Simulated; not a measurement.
# TlS2Sn, RPBE: a self-consistent calculation at fixed positions

Program: an electronic-structure code (development build), plane waves with its own PAW datasets. The cell is a known structure type with other elements put in, then strained and with its atoms displaced. It was generated, and needn't be a real material.

## Input

Lengths are in Å, energies in eV and positions fractional. Keys for the starting density, mixing and convergence are left out.

```yaml
crystal:
  lattice:
    - [3.827651, 0.036429, 0.00403]
    - [-1.882277, 3.111856, 0.096024]
    - [-1.893936, 1.288466, 8.326375]
  atoms:
    - { symbol: Tl, position: [0.523517, 0.567795, 0.484224] }
    - { symbol: S, position: [0.297755, 0.751963, 0.784538] }
    - { symbol: S, position: [0.756301, 0.253344, 0.223547] }
    - { symbol: Sn, position: [0.934574, 0.966597, 0.009817] }
kpoints:
  mp_grid: { grid: [6, 6, 2], shift: [0.0, 0.5, 0.0] }
magnetization:
  spin_polarized: false
scf:
  occupations: { method: fermi_dirac }
  lower_state_search: "off"
hamiltonian:
  pseudopotentials: { kind: paw }
  xc: rpbe
basis:
  ecutwfc: 420
```

## Result

- Free energy: -19303.7429 eV per cell, -4825.9357 eV per atom (its zero depends on the PAW datasets)
- Energy extrapolated to zero smearing: -19303.7137 eV per cell
- Valence electrons: 39
- k-points at the start of the run: 36
- Spin: not polarised

Electrons near each atom are the smooth valence density's integral over a sphere (radii in Å: Tl 1.40, S 1.32, Sn 1.40). The spheres may overlap, only waves up to 11 Å⁻¹ are summed, and the values aren't ionic charges.

| Atom | Electrons |
|---|---|
| Tl 1 | 11.19 |
| S 2 | 5.16 |
| S 3 | 5.28 |
| Sn 4 | 12.05 |

Long-wave Fourier components of the smooth valence density, as its integral over the cell times exp(-iG·r), in electrons:

| h k l | d, Å | Re | Im |
|---|---|---|---|
| 0 0 1 | 8.283 | 3.12 | -1.96 |
| 0 0 2 | 4.142 | 11.4 | 0.93 |
| 1 0 0 | 3.279 | -0.29 | 4.68 |
| 1 -1 -1 | 3.222 | 0.62 | 0.90 |
| 1 0 -1 | 3.156 | 8.97 | 2.88 |
| 1 -1 0 | 3.107 | 9.65 | 4.47 |
| 0 1 1 | 3.077 | 9.56 | -0.84 |
| 0 1 0 | 3.077 | 1.57 | 4.60 |
| 1 0 1 | 2.951 | 19.0 | 1.42 |
| 1 -1 -2 | 2.908 | 18.9 | 2.54 |
| 0 0 3 | 2.761 | -1.13 | -3.00 |
| 0 1 2 | 2.724 | -0.26 | 2.17 |
| 0 1 -1 | 2.724 | 16.8 | -1.07 |
| 1 0 -2 | 2.703 | -0.54 | 5.95 |

This state isn't known to be the ground state.
